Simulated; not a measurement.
# Ni2Ce4O8, r2SCAN: a self-consistent calculation at fixed positions

Program: an electronic-structure code (development build), plane waves with its own PAW datasets. The cell is a known structure type with other elements put in, then strained and with its atoms displaced. It was generated, and needn't be a real material.

## Input

Lengths are in Å, energies in eV and positions fractional. Keys for the starting density, mixing and convergence are left out.

```yaml
crystal:
  lattice:
    - [-5.355994, -0.20189, -0.0285]
    - [-0.210083, -5.734368, -0.05867]
    - [2.71008, 0.164415, 6.248983]
  atoms:
    - { symbol: Ni, position: [0.953611, 0.984495, 0.010395] }
    - { symbol: Ni, position: [0.560605, 0.487964, 0.002763] }
    - { symbol: Ce, position: [0.340145, 0.037964, 0.751873] }
    - { symbol: Ce, position: [0.896767, 0.478981, 0.756657] }
    - { symbol: Ce, position: [0.672781, 0.004015, 0.293792] }
    - { symbol: Ce, position: [0.125558, 0.545592, 0.248747] }
    - { symbol: O, position: [0.716913, 0.749731, 0.97748] }
    - { symbol: O, position: [0.799267, 0.23834, 0.064446] }
    - { symbol: O, position: [0.310213, 0.281429, 0.061419] }
    - { symbol: O, position: [0.229115, 0.744697, 0.954485] }
    - { symbol: O, position: [0.187394, 0.947327, 0.331914] }
    - { symbol: O, position: [0.687881, 0.56221, 0.354636] }
    - { symbol: O, position: [0.854257, 0.070433, 0.665701] }
    - { symbol: O, position: [0.251604, 0.480759, 0.65726] }
kpoints:
  mp_grid: { grid: [4, 3, 3], shift: [0.0, 0.0, 0.0] }
magnetization:
  spin_polarized: false
scf:
  occupations: { method: fermi_dirac }
  lower_state_search: standard
hamiltonian:
  pseudopotentials: { kind: paw }
  xc: r2scan
basis:
  ecutwfc: 500
```

## Result

- Free energy: -42612.0363 eV per cell, -3043.7169 eV per atom (its zero depends on the PAW datasets)
- Energy extrapolated to zero smearing: -42611.6637 eV per cell
- Valence electrons: 132
- k-points at the start of the run: 19
- Spin: not polarised

Electrons near each atom are the smooth valence density's integral over a sphere (radii in Å: Ni 1.38, Ce 1.40, O 0.95). The spheres may overlap, only waves up to 11 Å⁻¹ are summed, and the values aren't ionic charges.

| Atom | Electrons |
|---|---|
| Ni 1 | 18.64 |
| Ni 2 | 18.54 |
| Ce 3 | 9.27 |
| Ce 4 | 9.39 |
| Ce 5 | 9.26 |
| Ce 6 | 9.32 |
| O 7 | 5.82 |
| O 8 | 5.88 |
| O 9 | 5.72 |
| O 10 | 5.70 |
| O 11 | 5.65 |
| O 12 | 5.59 |
| O 13 | 5.68 |
| O 14 | 5.63 |

Long-wave Fourier components of the smooth valence density, as its integral over the cell times exp(-iG·r), in electrons:

| h k l | d, Å | Re | Im |
|---|---|---|---|
| 0 0 1 | 6.234 | 40.7 | -2.84 |
| 0 1 0 | 5.721 | -1.24 | 0.42 |
| 1 0 -1 | 4.929 | -5.35 | 6.86 |
| 1 0 0 | 4.896 | 7.10 | 8.87 |
| 0 1 -1 | 4.257 | -5.93 | 1.86 |
| 0 1 1 | 4.174 | 1.89 | -1.09 |
| 1 1 -1 | 3.884 | 18.1 | 5.41 |
| 1 1 0 | 3.835 | 21.1 | 3.38 |
| 1 -1 0 | 3.614 | 18.0 | -1.38 |
| 1 -1 -1 | 3.601 | 23.8 | -1.82 |
| 1 0 -2 | 3.296 | -3.05 | 16.9 |
| 1 0 1 | 3.266 | 2.87 | 10.2 |
| 0 0 2 | 3.117 | 15.9 | -1.87 |
| 1 1 -2 | 2.935 | 18.7 | 3.95 |

This state isn't known to be the ground state.
